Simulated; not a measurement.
# K2MnSe2O6, PBE +U: a self-consistent calculation at fixed positions

Program: an electronic-structure code (development build), plane waves with its own PAW datasets. The cell is strained, with displaced atoms. It was generated, and needn't be a real material.

## Input

Lengths are in Å, energies in eV and positions fractional. Keys for the starting density, mixing and convergence are left out.

```yaml
crystal:
  lattice:
    - [2.877437, 4.850454, -0.033698]
    - [-2.825372, 4.820394, -0.012195]
    - [-0.041184, -3.252979, 6.152286]
  atoms:
    - { symbol: K, position: [0.219722, 0.210623, 0.618308] }
    - { symbol: K, position: [0.788734, 0.814005, 0.40838] }
    - { symbol: Mn, position: [0.997345, 0.979909, 0.964886], spin: 4.5 }
    - { symbol: Se, position: [0.613297, 0.619304, 0.871533] }
    - { symbol: Se, position: [0.378342, 0.362536, 0.10059] }
    - { symbol: O, position: [0.748571, 0.303511, 0.785968] }
    - { symbol: O, position: [0.723285, 0.776505, 0.77386] }
    - { symbol: O, position: [0.284192, 0.747978, 0.781558] }
    - { symbol: O, position: [0.242469, 0.723633, 0.216887] }
    - { symbol: O, position: [0.7375, 0.243435, 0.223561] }
    - { symbol: O, position: [0.228469, 0.246476, 0.217852] }
kpoints:
  mp_grid: { grid: [4, 4, 3], shift: [0.5, 0.0, 0.5] }
magnetization:
  spin_polarized: true
scf:
  occupations: { method: fermi_dirac, width: 0.0114 }
hamiltonian:
  pseudopotentials: { kind: paw }
  xc: pbe
  hubbard:
    sites: [{ species: Mn, l: d, u_eff: 1.64 }]
    projectors: all-electron-ortho-atomic
basis:
  ecutwfc: 420
```

## Result

- Free energy: -21314.2090 eV per cell, -1937.6554 eV per atom (its zero depends on the PAW datasets)
- Energy extrapolated to zero smearing: -21314.2090 eV per cell
- Valence electrons: 101
- k-points at the start of the run: 24
- Spin: collinear
- Total spin moment of the cell: about 5.0 μB

Electrons near each atom are the smooth valence density's integral over a sphere (radii in Å: K 1.40, Mn 1.40, Se 1.40, O 0.95). The spheres may overlap, only waves up to 11 Å⁻¹ are summed, and the values aren't ionic charges. The spin moments are the program's own, from other spheres that don't overlap.

| Atom | Electrons | Spin moment, μB |
|---|---|---|
| K 1 | 7.84 | 0.00 |
| K 2 | 7.84 | 0.00 |
| Mn 3 | 14.16 | 4.07 |
| Se 4 | 18.22 | 0.01 |
| Se 5 | 16.32 | 0.01 |
| O 6 | 6.05 | 0.02 |
| O 7 | 5.78 | 0.04 |
| O 8 | 5.96 | 0.03 |
| O 9 | 5.69 | 0.03 |
| O 10 | 5.68 | 0.03 |
| O 11 | 5.63 | 0.03 |

Eigenvalues of the Hubbard occupation matrices (spin up; spin down):

- Mn 3 3d: 0.98 0.99 0.99 1.00 1.00; 0.03 0.03 0.04 0.09 0.11

Long-wave Fourier components of the smooth valence density, as its integral over the cell times exp(-iG·r), in electrons:

| h k l | d, Å | Re | Im |
|---|---|---|---|
| 0 0 1 | 6.137 | 28.9 | 5.62 |
| 1 0 0 | 4.753 | -5.56 | -0.25 |
| 0 1 0 | 4.728 | -2.89 | 0.45 |
| 1 1 -1 | 4.687 | -0.80 | -1.01 |
| 1 0 -1 | 4.370 | 9.11 | -0.61 |
| 0 1 -1 | 4.315 | 10.5 | -0.97 |
| 1 1 0 | 4.264 | 11.5 | 1.07 |
| 0 1 1 | 3.354 | -18.4 | -0.52 |
| 1 1 -2 | 3.349 | -18.1 | -0.33 |
| 1 0 1 | 3.347 | -16.6 | -3.09 |
| 0 0 2 | 3.068 | -10.3 | 4.53 |
| 1 0 -2 | 2.967 | 35.7 | -3.97 |
| 0 1 -2 | 2.939 | 35.9 | -3.76 |
| 1 1 1 | 2.916 | 37.6 | 3.46 |

This state isn't known to be the ground state.
